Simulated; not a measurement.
# Ni4C4O12, PBE +U: a self-consistent calculation at fixed positions

Program: an electronic-structure code (development build), plane waves with its own PAW datasets. The cell is a known structure type with other elements put in, at an estimated volume. It was generated, and needn't be a real material.

## Input

Lengths are in Å, energies in eV and positions fractional. Keys for the starting density, mixing and convergence are left out.

```yaml
crystal:
  lattice:
    - [4.27399428, 0.0, 0.0]
    - [-2.13699665, 3.70138884, 0.0]
    - [0.0, -4.93517852, 8.19896379]
  atoms:
    - { symbol: Ni, position: [0.0, 0.0, 0.0], spin: 2.0 }
    - { symbol: Ni, position: [0.0, 0.0, 0.5], spin: 2.0 }
    - { symbol: Ni, position: [0.5, 0.0, 0.25], spin: -2.0 }
    - { symbol: Ni, position: [0.5, 0.0, 0.75], spin: -2.0 }
    - { symbol: C, position: [0.25, 0.5, 0.375] }
    - { symbol: C, position: [0.25, 0.5, 0.875] }
    - { symbol: C, position: [0.75, 0.5, 0.125] }
    - { symbol: C, position: [0.75, 0.5, 0.625] }
    - { symbol: O, position: [0.5401, 0.5, 0.375] }
    - { symbol: O, position: [0.5401, 0.5, 0.875] }
    - { symbol: O, position: [0.25, 0.7901, 0.375] }
    - { symbol: O, position: [0.25, 0.7901, 0.875] }
    - { symbol: O, position: [0.9599, 0.2099, 0.375] }
    - { symbol: O, position: [0.9599, 0.2099, 0.875] }
    - { symbol: O, position: [0.4599, 0.5, 0.125] }
    - { symbol: O, position: [0.4599, 0.5, 0.625] }
    - { symbol: O, position: [0.75, 0.2099, 0.125] }
    - { symbol: O, position: [0.75, 0.2099, 0.625] }
    - { symbol: O, position: [0.0401, 0.7901, 0.125] }
    - { symbol: O, position: [0.0401, 0.7901, 0.625] }
kpoints:
  mp_grid: { grid: [5, 6, 3], shift: [0.5, 0.0, 0.0] }
magnetization:
  spin_polarized: true
scf:
  occupations: { method: fermi_dirac }
hamiltonian:
  pseudopotentials: { kind: paw }
  xc: pbe
  hubbard:
    projectors: all-electron-ortho-atomic
    sites: [{ species: Ni, l: d, u_eff: 3.01 }]
basis:
  ecutwfc: 420
```

## Result

- Free energy: -31149.1972 eV per cell, -1557.4599 eV per atom (its zero depends on the PAW datasets)
- Energy extrapolated to zero smearing: -31149.1972 eV per cell
- Valence electrons: 160
- k-points at the start of the run: 46
- Spin: collinear
- Total spin moment of the cell: about 0.0 μB

Electrons near each atom are the smooth valence density's integral over a sphere (radii in Å: Ni 1.38, C 1.06, O 0.95). The spheres may overlap, only waves up to 11 Å⁻¹ are summed, and the values aren't ionic charges. The spin moments are the program's own, from other spheres that don't overlap.

| Atom | Electrons | Spin moment, μB |
|---|---|---|
| Ni 1 | 19.63 | 1.51 |
| Ni 2 | 19.63 | 1.51 |
| Ni 3 | 19.63 | -1.51 |
| Ni 4 | 19.63 | -1.51 |
| C 5 | 6.62 | 0.00 |
| C 6 | 6.62 | 0.00 |
| C 7 | 6.62 | 0.00 |
| C 8 | 6.62 | 0.00 |
| O 9 | 6.22 | 0.00 |
| O 10 | 6.22 | 0.00 |
| O 11 | 6.22 | 0.00 |
| O 12 | 6.22 | 0.00 |
| O 13 | 6.22 | 0.00 |
| O 14 | 6.22 | 0.00 |
| O 15 | 6.22 | 0.00 |
| O 16 | 6.22 | 0.00 |
| O 17 | 6.22 | 0.00 |
| O 18 | 6.22 | 0.00 |
| O 19 | 6.22 | 0.00 |
| O 20 | 6.22 | 0.00 |

Long-wave Fourier components of the smooth valence density, as its integral over the cell times exp(-iG·r), in electrons:

| h k l | d, Å | Re | Im |
|---|---|---|---|
| 0 1 0 | 3.171 | 37.5 | 0.00 |
| 1 -1 2 | 3.171 | 37.5 | 0.00 |
| 1 0 -2 | 3.171 | 37.5 | 0.00 |
| 1 0 2 | 2.365 | 60.9 | 0.00 |
| 0 1 -4 | 2.365 | 60.9 | 0.00 |
| 1 -1 -2 | 2.365 | 60.9 | 0.00 |
| 1 1 -2 | 2.137 | 31.0 | 0.00 |
| 1 -2 2 | 2.137 | 31.0 | 0.00 |
| 2 -1 0 | 2.137 | 31.0 | 0.00 |
| 0 0 4 | 2.050 | -0.18 | 0.00 |
| 1 1 0 | 1.895 | 27.7 | 0.00 |
| 1 1 -4 | 1.895 | -27.7 | 0.00 |
| 1 -2 0 | 1.895 | -27.7 | 0.00 |
| 1 -2 4 | 1.895 | 27.7 | 0.00 |

This state isn't known to be the ground state.
